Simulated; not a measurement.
# B2Fe2Ho, PBE: a self-consistent calculation at fixed positions

Program: an electronic-structure code (development build), plane waves with its own PAW datasets. The cell is strained, with displaced atoms. It was generated, and needn't be a real material.

## Input

Lengths are in Å, energies in eV and positions fractional. Keys for the starting density, mixing and convergence are left out.

```yaml
crystal:
  lattice:
    - [0.06023, 3.527573, 0.078689]
    - [3.615952, 0.06023, -0.03055]
    - [1.878909, 1.688763, -4.745485]
  atoms:
    - { symbol: B, position: [0.375315, 0.386223, 0.247984] }
    - { symbol: B, position: [0.630505, 0.625556, 0.745621] }
    - { symbol: Fe, position: [0.737029, 0.256356, 0.491055] }
    - { symbol: Fe, position: [0.251466, 0.749726, 0.493567] }
    - { symbol: Ho, position: [0.993776, 0.998427, 0.018119] }
kpoints:
  mp_grid: { grid: [5, 5, 4], shift: [0.0, 0.0, 0.0] }
magnetization:
  spin_polarized: false
scf:
  occupations: { method: fermi_dirac }
  lower_state_search: "off"
hamiltonian:
  pseudopotentials: { kind: paw }
  xc: pbe
basis:
  ecutwfc: 420
```

## Result

- Free energy: -20591.0766 eV per cell, -4118.2153 eV per atom (its zero depends on the PAW datasets)
- Energy extrapolated to zero smearing: -20590.6910 eV per cell
- Valence electrons: 59
- k-points at the start of the run: 51
- Spin: not polarised

Electrons near each atom are the smooth valence density's integral over a sphere (radii in Å: B 1.15, Fe 1.40, Ho 1.40). The spheres may overlap, only waves up to 11 Å⁻¹ are summed, and the values aren't ionic charges.

| Atom | Electrons |
|---|---|
| B 1 | 2.89 |
| B 2 | 2.79 |
| Fe 3 | 16.25 |
| Fe 4 | 16.25 |
| Ho 5 | 19.07 |

Long-wave Fourier components of the smooth valence density, as its integral over the cell times exp(-iG·r), in electrons:

| h k l | d, Å | Re | Im |
|---|---|---|---|
| 0 0 1 | 4.765 | -10.7 | -3.31 |
| 0 1 1 | 3.400 | 12.7 | -1.48 |
| 0 1 0 | 3.359 | 11.7 | 0.24 |
| 1 0 0 | 3.354 | 11.2 | 0.57 |
| 1 0 1 | 3.258 | 13.4 | -0.96 |
| 1 1 1 | 2.567 | -6.56 | -2.22 |
| 1 -1 0 | 2.481 | -6.53 | -0.74 |
| 1 0 -1 | 2.414 | 13.3 | 1.66 |
| 0 1 2 | 2.408 | 12.4 | -2.45 |
| 0 0 2 | 2.383 | 28.6 | -0.72 |
| 0 1 -1 | 2.365 | 12.9 | 1.26 |
| 1 0 2 | 2.309 | 10.7 | -2.17 |
| 1 1 0 | 2.279 | 29.6 | 0.86 |
| 1 1 2 | 2.242 | 28.8 | 0.23 |

This state isn't known to be the ground state.
